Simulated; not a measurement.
# Ca18As18, a composed functional: a self-consistent calculation at fixed positions

Program: an electronic-structure code (development build), plane waves with its own PAW datasets. The cell is a slab in vacuum. It was generated, and needn't be a real material.

## Input

Lengths are in Å, energies in eV and positions fractional. Keys for the starting density, mixing and convergence are left out.

```yaml
crystal:
  lattice:
    - [7.684868, 0.0, 0.0]
    - [0.136374, -5.743119, 0.0]
    - [0.0, 0.0, 32.518909]
  atoms:
    - { symbol: Ca, position: [0.216251, 0.51671, 0.172348] }
    - { symbol: Ca, position: [0.759728, 0.528332, 0.384953] }
    - { symbol: Ca, position: [0.257741, 0.530191, 0.588606] }
    - { symbol: Ca, position: [0.255381, 0.513314, 0.044655] }
    - { symbol: Ca, position: [0.783639, 0.521115, 0.251321] }
    - { symbol: Ca, position: [0.284327, 0.523404, 0.456642] }
    - { symbol: Ca, position: [0.747767, 0.503316, 0.099826] }
    - { symbol: Ca, position: [0.266519, 0.535946, 0.305697] }
    - { symbol: Ca, position: [0.771789, 0.537075, 0.515434] }
    - { symbol: As, position: [0.577402, 0.30261, 0.172744] }
    - { symbol: As, position: [0.094034, 0.318104, 0.378197] }
    - { symbol: As, position: [0.604015, 0.307475, 0.587183] }
    - { symbol: As, position: [0.593184, 0.721334, 0.175509] }
    - { symbol: As, position: [0.08459, 0.729412, 0.38531] }
    - { symbol: As, position: [0.623676, 0.73331, 0.588251] }
    - { symbol: As, position: [0.088867, 0.22395, 0.1067] }
    - { symbol: As, position: [0.591247, 0.219534, 0.310756] }
    - { symbol: As, position: [0.091341, 0.262567, 0.521733] }
    - { symbol: As, position: [0.085348, 0.790846, 0.111494] }
    - { symbol: As, position: [0.602213, 0.814211, 0.310933] }
    - { symbol: As, position: [0.119439, 0.81887, 0.520473] }
    - { symbol: As, position: [0.570153, 0.22507, 0.040213] }
    - { symbol: As, position: [0.106264, 0.226779, 0.241156] }
    - { symbol: As, position: [0.606029, 0.249008, 0.452212] }
    - { symbol: As, position: [0.59227, 0.790894, 0.041698] }
    - { symbol: As, position: [0.06974, 0.787416, 0.243501] }
    - { symbol: As, position: [0.598219, 0.822641, 0.441519] }
    - { symbol: Ca, position: [0.894673, 0.001992, 0.177924] }
    - { symbol: Ca, position: [0.409497, 0.027221, 0.38411] }
    - { symbol: Ca, position: [0.910279, 0.039056, 0.587645] }
    - { symbol: Ca, position: [0.438161, 0.993698, 0.105431] }
    - { symbol: Ca, position: [0.947765, 0.014849, 0.31607] }
    - { symbol: Ca, position: [0.457786, 0.014622, 0.522999] }
    - { symbol: Ca, position: [0.929923, 0.989864, 0.032057] }
    - { symbol: Ca, position: [0.42413, 0.003212, 0.236355] }
    - { symbol: Ca, position: [0.953543, 0.045465, 0.443087] }
kpoints:
  mp_grid: { grid: [3, 3, 1], shift: [0.5, 0.0, 0.0] }
magnetization:
  spin_polarized: false
scf:
  occupations: { method: gaussian, width: 0.0259 }
  lower_state_search: "off"
hamiltonian:
  pseudopotentials: { kind: paw }
  xc: { exchange: { pbe: 0.6, b88: 0.4 }, correlation: lda }
basis:
  ecutwfc: 420
```

## Result

- Free energy: -121306.0871 eV per cell, -3369.6135 eV per atom (its zero depends on the PAW datasets)
- Energy extrapolated to zero smearing: -121306.0839 eV per cell
- Valence electrons: 450
- k-points at the start of the run: 5
- Spin: not polarised

Electrons near each atom are the smooth valence density's integral over a sphere (radii in Å: Ca 1.40, As 1.40). The spheres may overlap, only waves up to 11 Å⁻¹ are summed, and the values aren't ionic charges.

| Atom | Electrons |
|---|---|
| Ca 1 | 8.55 |
| Ca 2 | 8.57 |
| Ca 3 | 8.44 |
| Ca 4 | 8.45 |
| Ca 5 | 8.53 |
| Ca 6 | 8.49 |
| Ca 7 | 8.55 |
| Ca 8 | 8.48 |
| Ca 9 | 8.52 |
| As 10 | 14.24 |
| As 11 | 14.34 |
| As 12 | 14.17 |
| As 13 | 14.28 |
| As 14 | 14.34 |
| As 15 | 14.15 |
| As 16 | 14.23 |
| As 17 | 14.29 |
| As 18 | 14.21 |
| As 19 | 14.27 |
| As 20 | 14.32 |
| As 21 | 14.20 |
| As 22 | 14.15 |
| As 23 | 14.26 |
| As 24 | 14.28 |
| As 25 | 14.20 |
| As 26 | 14.32 |
| As 27 | 14.31 |
| Ca 28 | 8.57 |
| Ca 29 | 8.58 |
| Ca 30 | 8.51 |
| Ca 31 | 8.64 |
| Ca 32 | 8.54 |
| Ca 33 | 8.53 |
| Ca 34 | 8.44 |
| Ca 35 | 8.56 |
| Ca 36 | 8.55 |

Long-wave Fourier components of the smooth valence density, as the integral over the cell of the density times exp(-iG·r), in electrons:

| h k l | d, Å | Re | Im |
|---|---|---|---|
| 0 0 1 | 32.519 | -82.1 | -200 |
| 0 0 2 | 16.259 | 54.6 | -59.2 |
| 0 0 3 | 10.840 | -33.9 | -14.2 |
| 0 0 4 | 8.130 | -4.83 | -60.3 |
| 1 0 0 | 7.683 | -13.5 | 14.6 |
| 1 0 1 | 7.477 | -9.55 | -9.62 |
| 1 0 -1 | 7.477 | -0.88 | 4.96 |
| 1 0 2 | 6.946 | -6.67 | 18.3 |
| 1 0 -2 | 6.946 | -18.7 | -4.92 |
| 0 0 5 | 6.504 | 15.6 | -6.60 |
| 1 0 3 | 6.268 | -20.0 | 12.6 |
| 1 0 -3 | 6.268 | -8.89 | 15.4 |
| 0 1 0 | 5.743 | 14.5 | 2.26 |
| 0 1 1 | 5.656 | 7.51 | -9.09 |

This state isn't known to be the ground state.
